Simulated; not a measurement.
# Sc4Zn4Sb6, RPBE: a self-consistent calculation at fixed positions

Program: an electronic-structure code (development build), plane waves with its own PAW datasets. The cell is a known structure type with other elements put in, then strained and with its atoms displaced. It was generated, and needn't be a real material.

## Input

Lengths are in Å, energies in eV and positions fractional. Keys for the starting density, mixing and convergence are left out.

```yaml
crystal:
  lattice:
    - [-0.044454, 4.231152, -0.04563]
    - [8.212317, -2.199324, -0.032285]
    - [-0.928002, 2.227809, -9.394134]
  atoms:
    - { symbol: Sc, position: [0.237651, 0.87765, 0.346371] }
    - { symbol: Sc, position: [0.768025, 0.120263, 0.671035] }
    - { symbol: Sc, position: [0.40547, 0.773948, 0.966712] }
    - { symbol: Sc, position: [0.655602, 0.26185, 0.057596] }
    - { symbol: Zn, position: [0.05208, 0.784344, 0.696189] }
    - { symbol: Zn, position: [0.994396, 0.258192, 0.299864] }
    - { symbol: Zn, position: [0.350257, 0.464358, 0.664098] }
    - { symbol: Zn, position: [0.545197, 0.517761, 0.36294] }
    - { symbol: Sb, position: [0.032809, 0.030411, 0.893388] }
    - { symbol: Sb, position: [0.953278, 0.967135, 0.123216] }
    - { symbol: Sb, position: [0.093923, 0.477062, 0.198404] }
    - { symbol: Sb, position: [0.850161, 0.483221, 0.787307] }
    - { symbol: Sb, position: [0.381693, 0.235076, 0.482658] }
    - { symbol: Sb, position: [0.60428, 0.782449, 0.549032] }
kpoints:
  mp_grid: { grid: [5, 3, 2], shift: [0.5, 0.0, 0.5] }
magnetization:
  spin_polarized: false
scf:
  occupations: { method: fermi_dirac, width: 0.0771 }
  lower_state_search: "off"
hamiltonian:
  pseudopotentials: { kind: paw }
  xc: rpbe
basis:
  ecutwfc: 420
```

## Result

- Free energy: -60815.6402 eV per cell, -4343.9743 eV per atom (its zero depends on the PAW datasets)
- Energy extrapolated to zero smearing: -60815.5402 eV per cell
- Valence electrons: 182
- k-points at the start of the run: 15
- Spin: not polarised

Electrons near each atom are the smooth valence density's integral over a sphere (radii in Å: Sc 1.40, Zn 1.40, Sb 1.40). The spheres may overlap, only waves up to 11 Å⁻¹ are summed, and the values aren't ionic charges.

| Atom | Electrons |
|---|---|
| Sc 1 | 9.39 |
| Sc 2 | 9.49 |
| Sc 3 | 9.42 |
| Sc 4 | 9.47 |
| Zn 5 | 11.47 |
| Zn 6 | 11.71 |
| Zn 7 | 11.73 |
| Zn 8 | 11.35 |
| Sb 9 | 13.56 |
| Sb 10 | 13.52 |
| Sb 11 | 13.57 |
| Sb 12 | 13.41 |
| Sb 13 | 13.37 |
| Sb 14 | 13.38 |

Long-wave Fourier components of the smooth valence density, as its integral over the cell times exp(-iG·r), in electrons:

| h k l | d, Å | Re | Im |
|---|---|---|---|
| 0 0 1 | 9.376 | -10.4 | 2.14 |
| 0 1 0 | 8.156 | -1.51 | -4.96 |
| 0 1 -1 | 6.445 | 27.7 | -2.40 |
| 0 1 1 | 5.899 | -0.08 | 1.88 |
| 0 0 2 | 4.688 | -11.9 | -7.07 |
| 0 1 -2 | 4.231 | 21.4 | 4.66 |
| 0 2 0 | 4.078 | 6.03 | 18.8 |
| 1 -1 1 | 4.055 | -4.40 | 0.20 |
| 1 0 0 | 3.984 | 14.5 | -2.74 |
| 1 0 1 | 3.982 | 16.7 | 4.64 |
| 1 -1 0 | 3.981 | 11.5 | 6.95 |
| 0 1 2 | 3.916 | 27.1 | 2.32 |
| 0 2 -1 | 3.868 | 11.6 | -0.83 |
| 0 2 1 | 3.623 | 29.2 | 0.08 |

This state isn't known to be the ground state.
